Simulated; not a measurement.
# Ba2Al2Ge2H4In2Si2Ca2, PBE: a self-consistent calculation at fixed positions

Program: an electronic-structure code (development build), plane waves with its own PAW datasets. The cell is a stack of two films. It was generated, and needn't be a real material.

## Input

Lengths are in Å, energies in eV and positions fractional. Keys for the starting density, mixing and convergence are left out.

```yaml
crystal:
  lattice:
    - [5.150506, 0.000713, 2.2e-05]
    - [0.000611, 4.412504, 0.001523]
    - [6.6e-05, 0.005435, 15.753655]
  atoms:
    - { symbol: Ba, position: [0.092532, 0.826002, 0.045684] }
    - { symbol: Ba, position: [0.088794, 0.278865, 0.293814] }
    - { symbol: Al, position: [0.611094, 0.7908, 0.214377] }
    - { symbol: Al, position: [0.637301, 0.317022, 0.455825] }
    - { symbol: Ge, position: [0.554019, 0.294458, 0.126767] }
    - { symbol: Ge, position: [0.556368, 0.808864, 0.377346] }
    - { symbol: H, position: [0.939262, 0.826217, 0.20027] }
    - { symbol: H, position: [0.002036, 0.302991, 0.456031] }
    - { symbol: H, position: [0.644989, 0.510457, 0.628573] }
    - { symbol: H, position: [0.665232, 0.048475, 0.874105] }
    - { symbol: In, position: [0.119186, 0.057363, 0.546495] }
    - { symbol: In, position: [0.134608, 0.528731, 0.780268] }
    - { symbol: Si, position: [0.315303, 0.524264, 0.62927] }
    - { symbol: Si, position: [0.314772, 0.025064, 0.860108] }
    - { symbol: Ca, position: [0.659248, 0.046238, 0.703398] }
    - { symbol: Ca, position: [0.635569, 0.558332, 0.938006] }
kpoints:
  mp_grid: { grid: [4, 4, 2], shift: [0.5, 0.0, 0.0] }
magnetization:
  spin_polarized: false
scf:
  occupations: { method: fermi_dirac }
  lower_state_search: "off"
hamiltonian:
  pseudopotentials: { kind: paw }
  xc: pbe
basis:
  ecutwfc: 420
```

## Result

- Free energy: -37730.1503 eV per cell, -2358.1344 eV per atom (its zero depends on the PAW datasets)
- Energy extrapolated to zero smearing: -37730.0870 eV per cell
- Valence electrons: 112
- k-points at the start of the run: 16
- Spin: not polarised

Electrons near each atom are the smooth valence density's integral over a sphere (radii in Å: Ba 1.40, Al 1.40, Ge 1.40, H 0.66, In 1.40, Si 1.40, Ca 1.40). The spheres may overlap, only waves up to 11 Å⁻¹ are summed, and the values aren't ionic charges.

| Atom | Electrons |
|---|---|
| Ba 1 | 7.41 |
| Ba 2 | 7.37 |
| Al 3 | 2.14 |
| Al 4 | 1.94 |
| Ge 5 | 12.87 |
| Ge 6 | 12.92 |
| H 7 | 0.68 |
| H 8 | 0.67 |
| H 9 | 0.64 |
| H 10 | 0.62 |
| In 11 | 11.46 |
| In 12 | 11.56 |
| Si 13 | 3.30 |
| Si 14 | 3.25 |
| Ca 15 | 8.40 |
| Ca 16 | 8.46 |

Long-wave Fourier components of the smooth valence density, as its integral over the cell times exp(-iG·r), in electrons:

| h k l | d, Å | Re | Im |
|---|---|---|---|
| 0 0 1 | 15.754 | -0.21 | 0.15 |
| 0 0 2 | 7.877 | -3.24 | -0.86 |
| 0 0 3 | 5.251 | 1.19 | -12.4 |
| 1 0 0 | 5.151 | -10.3 | -2.23 |
| 1 0 1 | 4.896 | 1.50 | 15.9 |
| 1 0 -1 | 4.896 | -12.5 | -5.20 |
| 0 1 0 | 4.412 | 2.20 | -2.26 |
| 1 0 2 | 4.311 | -1.63 | -2.42 |
| 1 0 -2 | 4.311 | 1.70 | 2.85 |
| 0 1 1 | 4.250 | -18.5 | -4.62 |
| 0 1 -1 | 4.248 | -13.5 | 2.47 |
| 0 0 4 | 3.938 | -8.53 | -6.98 |
| 0 1 2 | 3.851 | -11.2 | -1.58 |
| 0 1 -2 | 3.849 | 25.7 | 10.6 |

This state isn't known to be the ground state.
